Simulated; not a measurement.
# H8Ru2Mg4, PBE: a self-consistent calculation at fixed positions

Program: an electronic-structure code (development build), plane waves with its own PAW datasets. The cell is strained, with displaced atoms. It was generated, and needn't be a real material.

## Input

Lengths are in Å, energies in eV and positions fractional. Keys for the starting density, mixing and convergence are left out.

```yaml
crystal:
  lattice:
    - [3.43339, 4.095024, -0.007771]
    - [3.53343, -4.178342, -0.041314]
    - [0.033798, -0.019236, -4.805829]
  atoms:
    - { symbol: H, position: [0.299757, 0.745322, 0.541327] }
    - { symbol: H, position: [0.72387, 0.306211, 0.003392] }
    - { symbol: H, position: [0.724345, 0.246318, 0.50608] }
    - { symbol: H, position: [0.26862, 0.734725, 0.00269] }
    - { symbol: Ru, position: [0.101957, 0.884507, 0.750744] }
    - { symbol: Ru, position: [0.863146, 0.123017, 0.233448] }
    - { symbol: H, position: [0.858838, 0.627243, 0.7407] }
    - { symbol: H, position: [0.112028, 0.331347, 0.199706] }
    - { symbol: H, position: [0.643835, 0.855838, 0.245192] }
    - { symbol: H, position: [0.333235, 0.087045, 0.735222] }
    - { symbol: Mg, position: [0.637506, 0.922508, 0.722488] }
    - { symbol: Mg, position: [0.361522, 0.075842, 0.272658] }
    - { symbol: Mg, position: [0.948504, 0.665233, 0.249779] }
    - { symbol: Mg, position: [0.061563, 0.371269, 0.741412] }
kpoints:
  mp_grid: { grid: [4, 4, 4], shift: [0.0, 0.0, 0.5] }
magnetization:
  spin_polarized: false
scf:
  occupations: { method: fermi_dirac }
  lower_state_search: "off"
hamiltonian:
  pseudopotentials: { kind: paw }
  xc: pbe
basis:
  ecutwfc: 420
```

## Result

- Free energy: -19583.0035 eV per cell, -1398.7860 eV per atom (its zero depends on the PAW datasets)
- Energy extrapolated to zero smearing: -19583.0026 eV per cell
- Valence electrons: 80
- k-points at the start of the run: 32
- Spin: not polarised

Electrons near each atom are the smooth valence density's integral over a sphere (radii in Å: H 0.66, Ru 1.40, Mg 1.40). The spheres may overlap, only waves up to 11 Å⁻¹ are summed, and the values aren't ionic charges.

| Atom | Electrons |
|---|---|
| H 1 | 0.69 |
| H 2 | 0.67 |
| H 3 | 0.70 |
| H 4 | 0.67 |
| Ru 5 | 15.70 |
| Ru 6 | 15.65 |
| H 7 | 0.71 |
| H 8 | 0.75 |
| H 9 | 0.71 |
| H 10 | 0.81 |
| Mg 11 | 9.21 |
| Mg 12 | 9.14 |
| Mg 13 | 9.15 |
| Mg 14 | 9.10 |

Long-wave Fourier components of the smooth valence density, as its integral over the cell times exp(-iG·r), in electrons:

| h k l | d, Å | Re | Im |
|---|---|---|---|
| 0 1 0 | 5.392 | 25.0 | 0.94 |
| 1 0 0 | 5.266 | 24.4 | 1.76 |
| 0 0 1 | 4.805 | -1.44 | 0.25 |
| 1 -1 0 | 4.136 | -9.13 | -0.30 |
| 0 1 1 | 3.616 | -12.0 | -1.76 |
| 1 0 1 | 3.559 | 11.4 | 2.17 |
| 0 1 -1 | 3.559 | 8.89 | 0.34 |
| 1 0 -1 | 3.540 | -6.90 | -0.84 |
| 1 1 0 | 3.482 | -4.64 | 2.68 |
| 1 -1 -1 | 3.147 | 5.79 | -0.77 |
| 1 -1 1 | 3.123 | -4.54 | 1.61 |
| 1 1 1 | 2.839 | 5.71 | -0.80 |
| 1 1 -1 | 2.801 | 0.79 | 0.96 |
| 0 2 0 | 2.696 | 2.74 | 1.03 |

This state isn't known to be the ground state.
